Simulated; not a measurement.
# CrAg2S4Sb, r2SCAN: a self-consistent calculation at fixed positions

Program: an electronic-structure code (development build), plane waves with its own PAW datasets. The cell is a known structure type with other elements put in, at an estimated volume. It was generated, and needn't be a real material.

## Input

Lengths are in Å, energies in eV and positions fractional. Keys for the starting density, mixing and convergence are left out.

```yaml
crystal:
  lattice:
    - [-3.304851, 3.304851, 4.049714]
    - [3.304851, -3.304851, 4.049714]
    - [3.304851, 3.304851, -4.049714]
  atoms:
    - { symbol: Cr, position: [0.0, 0.0, 0.0] }
    - { symbol: Ag, position: [0.75, 0.25, 0.5] }
    - { symbol: Ag, position: [0.25, 0.75, 0.5] }
    - { symbol: S, position: [0.857, 0.459, 0.0] }
    - { symbol: S, position: [0.541, 0.541, 0.398] }
    - { symbol: S, position: [0.459, 0.857, 0.0] }
    - { symbol: S, position: [0.143, 0.143, 0.602] }
    - { symbol: Sb, position: [0.5, 0.5, 0.0] }
kpoints:
  mp_grid: { grid: [4, 4, 4], shift: [0.0, 0.0, 0.0] }
magnetization:
  spin_polarized: false
scf:
  occupations: { method: fermi_dirac }
  lower_state_search: "off"
hamiltonian:
  pseudopotentials: { kind: paw }
  xc: r2scan
basis:
  ecutwfc: 500
```

## Result

- Free energy: -28708.1862 eV per cell, -3588.5233 eV per atom (its zero depends on the PAW datasets)
- Energy extrapolated to zero smearing: -28708.0746 eV per cell
- Valence electrons: 91
- k-points at the start of the run: 13
- Spin: not polarised

Electrons near each atom are the smooth valence density's integral over a sphere (radii in Å: Cr 1.40, Ag 1.40, S 1.32, Sb 1.40). The spheres may overlap, only waves up to 11 Å⁻¹ are summed, and the values aren't ionic charges.

| Atom | Electrons |
|---|---|
| Cr 1 | 12.56 |
| Ag 2 | 18.12 |
| Ag 3 | 18.12 |
| S 4 | 5.49 |
| S 5 | 5.49 |
| S 6 | 5.49 |
| S 7 | 5.49 |
| Sb 8 | 13.59 |

Long-wave Fourier components of the smooth valence density, as its integral over the cell times exp(-iG·r), in electrons:

| h k l | d, Å | Re | Im |
|---|---|---|---|
| 0 1 0 | 5.121 | -3.24 | 0.00 |
| 0 1 -1 | 5.121 | -3.24 | 0.00 |
| 1 0 0 | 5.121 | -3.24 | 0.00 |
| 1 0 -1 | 5.121 | -3.24 | 0.00 |
| 0 0 1 | 4.674 | -6.99 | 0.00 |
| 1 -1 0 | 4.674 | -6.99 | 0.00 |
| 1 1 -1 | 4.050 | -14.4 | 0.00 |
| 1 -1 1 | 3.305 | 36.6 | 0.00 |
| 1 -1 -1 | 3.305 | 36.6 | 0.00 |
| 0 2 -1 | 3.061 | 43.5 | 9.03 |
| 1 1 0 | 3.061 | 43.5 | -9.03 |
| 1 1 -2 | 3.061 | 43.5 | -9.03 |
| 2 0 -1 | 3.061 | 43.5 | 9.03 |
| 0 1 1 | 2.777 | 1.93 | 4.49 |

This state isn't known to be the ground state.
